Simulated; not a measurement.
# SbNCa3Si, PBE: a self-consistent calculation at fixed positions

Program: an electronic-structure code (development build), plane waves with its own PAW datasets. The cell is a crystal's, with a point defect. It was generated, and needn't be a real material.

## Input

Lengths are in Å, energies in eV and positions fractional. Keys for the starting density, mixing and convergence are left out.

```yaml
crystal:
  lattice:
    - [4.987224, 0.015536, -0.051159]
    - [0.015536, 5.065665, -0.044644]
    - [-0.051159, -0.044644, 5.412998]
  atoms:
    - { symbol: Sb, position: [0.508243, 0.480205, 0.511615] }
    - { symbol: "N", position: [0.041066, 0.004343, 0.985144] }
    - { symbol: Ca, position: [0.988522, 0.492613, 0.507733] }
    - { symbol: Ca, position: [0.483404, 0.990081, 0.503092] }
    - { symbol: Ca, position: [0.506138, 0.489519, 0.015885] }
    - { symbol: Si, position: [0.007379, 0.943771, 0.709898] }
kpoints:
  mp_grid: { grid: [4, 4, 4], shift: [0.0, 0.0, 0.5] }
magnetization:
  spin_polarized: false
scf:
  occupations: { method: gaussian, width: 0.0328 }
  lower_state_search: "off"
hamiltonian:
  pseudopotentials: { kind: paw }
  xc: pbe
total_charge: 2
basis:
  ecutwfc: 420
```

## Result

- Free energy: -12966.9282 eV per cell, -2161.1547 eV per atom (its zero depends on the PAW datasets)
- Energy extrapolated to zero smearing: -12966.9282 eV per cell
- Valence electrons: 52
- k-points at the start of the run: 32
- Spin: not polarised

Electrons near each atom are the smooth valence density's integral over a sphere (radii in Å: Sb 1.40, N 1.02, Ca 1.40, Si 1.40). The spheres may overlap, only waves up to 11 Å⁻¹ are summed, and the values aren't ionic charges.

| Atom | Electrons |
|---|---|
| Sb 1 | 13.76 |
| N 2 | 4.74 |
| Ca 3 | 8.85 |
| Ca 4 | 8.75 |
| Ca 5 | 8.41 |
| Si 6 | 4.40 |

Long-wave Fourier components of the smooth valence density, as its integral over the cell times exp(-iG·r), in electrons:

| h k l | d, Å | Re | Im |
|---|---|---|---|
| 0 0 1 | 5.412 | -16.9 | 3.71 |
| 0 1 0 | 5.065 | -13.1 | -1.15 |
| 1 0 0 | 4.987 | -13.0 | -0.59 |
| 0 1 -1 | 3.730 | 8.21 | -1.10 |
| 1 0 -1 | 3.704 | 7.36 | -3.12 |
| 0 1 1 | 3.667 | 7.09 | 1.98 |
| 1 0 1 | 3.632 | 7.55 | 0.86 |
| 1 1 0 | 3.564 | 9.41 | -1.51 |
| 1 -1 0 | 3.543 | 9.07 | -4.44 |
| 1 1 -1 | 3.013 | 11.1 | -0.91 |
| 1 -1 -1 | 2.967 | 10.5 | -0.15 |
| 1 -1 1 | 2.961 | 11.6 | 1.57 |
| 1 1 1 | 2.942 | 10.5 | 0.92 |
| 0 0 2 | 2.706 | 25.8 | -2.68 |

This state isn't known to be the ground state.
